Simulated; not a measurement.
# Si2Rh3Ce2, r2SCAN: a self-consistent calculation at fixed positions

Program: an electronic-structure code (development build), plane waves with its own PAW datasets. The cell is a crystal's, with a point defect. It was generated, and needn't be a real material.

## Input

Lengths are in Å, energies in eV and positions fractional. Keys for the starting density, mixing and convergence are left out.

```yaml
crystal:
  lattice:
    - [4.09138, -0.003091, 0.020102]
    - [2.05247, -9.196987, -0.252121]
    - [-0.020232, -0.120291, -4.157986]
  atoms:
    - { symbol: Si, position: [0.32258, 0.358842, 0.763187] }
    - { symbol: Si, position: [0.675907, 0.642719, 0.256835] }
    - { symbol: Rh, position: [0.253926, 0.499712, 0.251704] }
    - { symbol: Ce, position: [0.090467, 0.80679, 0.744994] }
    - { symbol: Ce, position: [0.870032, 0.198713, 0.25751] }
    - { symbol: Rh, position: [0.443404, 0.092704, 0.752187] }
    - { symbol: Rh, position: [0.550682, 0.906308, 0.269322] }
kpoints:
  mp_grid: { grid: [5, 2, 4], shift: [0.0, 0.0, 0.0] }
magnetization:
  spin_polarized: false
scf:
  occupations: { method: fermi_dirac }
  lower_state_search: standard
hamiltonian:
  pseudopotentials: { kind: paw }
  xc: r2scan
basis:
  ecutwfc: 500
```

## Result

- Free energy: -33707.8364 eV per cell, -4815.4052 eV per atom (its zero depends on the PAW datasets)
- Energy extrapolated to zero smearing: -33707.6217 eV per cell
- Valence electrons: 83
- k-points at the start of the run: 22
- Spin: not polarised

Electrons near each atom are the smooth valence density's integral over a sphere (radii in Å: Si 1.40, Rh 1.40, Ce 1.40). The spheres may overlap, only waves up to 11 Å⁻¹ are summed, and the values aren't ionic charges.

| Atom | Electrons |
|---|---|
| Si 1 | 3.35 |
| Si 2 | 3.37 |
| Rh 3 | 16.36 |
| Ce 4 | 9.24 |
| Ce 5 | 9.23 |
| Rh 6 | 16.33 |
| Rh 7 | 16.35 |

Long-wave Fourier components of the smooth valence density, as its integral over the cell times exp(-iG·r), in electrons:

| h k l | d, Å | Re | Im |
|---|---|---|---|
| 0 1 0 | 9.184 | 13.4 | -0.05 |
| 0 2 0 | 4.592 | 11.8 | 0.55 |
| 0 0 1 | 4.153 | -2.06 | -13.2 |
| 1 1 0 | 3.995 | -15.2 | 13.7 |
| 1 0 0 | 3.992 | -16.5 | -12.2 |
| 0 1 1 | 3.868 | 3.61 | 12.0 |
| 0 1 -1 | 3.705 | -6.13 | -13.8 |
| 1 2 0 | 3.405 | -15.5 | -12.4 |
| 1 -1 0 | 3.399 | -14.8 | 11.0 |
| 0 2 1 | 3.172 | 11.8 | -12.0 |
| 0 3 0 | 3.061 | -21.2 | 0.30 |
| 0 2 -1 | 2.996 | -12.4 | 9.06 |
| 1 0 -1 | 2.910 | -2.71 | -1.50 |
| 1 1 1 | 2.883 | 0.15 | -0.53 |

This state isn't known to be the ground state.
